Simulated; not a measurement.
# B2Pd, Hartree-Fock: a self-consistent calculation at fixed positions

Program: an electronic-structure code (development build), plane waves with its own PAW datasets. The system is an isolated atom, molecule or cluster in a periodic box.

## Input

Lengths are in Å, energies in eV and positions fractional. Keys for the starting density, mixing and convergence are left out.

```yaml
crystal:
  lattice:
    - [13.18981, 0.0, 0.0]
    - [0.0, 13.18981, 0.0]
    - [0.0, 0.0, 13.18981]
  atoms:
    - { symbol: B, position: [0.341553546, 0.5, 0.5] }
    - { symbol: B, position: [0.658446454, 0.5, 0.5] }
    - { symbol: Pd, position: [0.5, 0.5, 0.5], spin: 1 }
kpoints:
  mp_grid: { grid: [1, 1, 1], shift: [0, 0, 0] }
magnetization:
  spin_polarized: true
scf:
  occupations: { method: fermi_dirac }
hamiltonian:
  pseudopotentials: { kind: paw }
  xc: hf
basis:
  ecutwfc: 420
```

## Result

- Free energy: -7211.2507 eV per cell, -2403.7502 eV per atom (its zero depends on the PAW datasets)
- Energy extrapolated to zero smearing: -7211.2507 eV per cell
- Valence electrons: 24
- k-points at the start of the run: 1
- Spin: collinear
- Total spin moment of the cell: about 2.0 μB

Electrons near each atom are the smooth valence density's integral over a sphere (radii in Å: B 1.15, Pd 1.40). The spheres may overlap, only waves up to 11 Å⁻¹ are summed, and the values aren't ionic charges. The spin moments are the program's own, from other spheres that don't overlap.

| Atom | Electrons | Spin moment, μB |
|---|---|---|
| B 1 | 2.07 | 0.43 |
| B 2 | 2.07 | 0.43 |
| Pd 3 | 17.48 | -0.12 |

Long-wave Fourier components of the smooth valence density, as its integral over the cell times exp(-iG·r), in electrons:

| h k l | d, Å | Re | Im |
|---|---|---|---|
| 0 0 1 | 13.190 | -23.3 | 0.00 |
| 0 1 0 | 13.190 | -23.3 | 0.00 |
| 1 0 0 | 13.190 | -20.6 | 0.00 |
| 0 1 1 | 9.327 | 22.6 | 0.00 |
| 0 1 -1 | 9.327 | 22.6 | 0.00 |
| 1 0 1 | 9.327 | 20.1 | 0.00 |
| 1 0 -1 | 9.327 | 20.1 | 0.00 |
| 1 1 0 | 9.327 | 20.1 | 0.00 |
| 1 -1 0 | 9.327 | 20.1 | 0.00 |
| 1 1 1 | 7.615 | -19.5 | 0.00 |
| 1 1 -1 | 7.615 | -19.5 | 0.00 |
| 1 -1 1 | 7.615 | -19.5 | 0.00 |
| 1 -1 -1 | 7.615 | -19.5 | 0.00 |
| 0 0 2 | 6.595 | 21.3 | 0.00 |

This state isn't known to be the ground state.
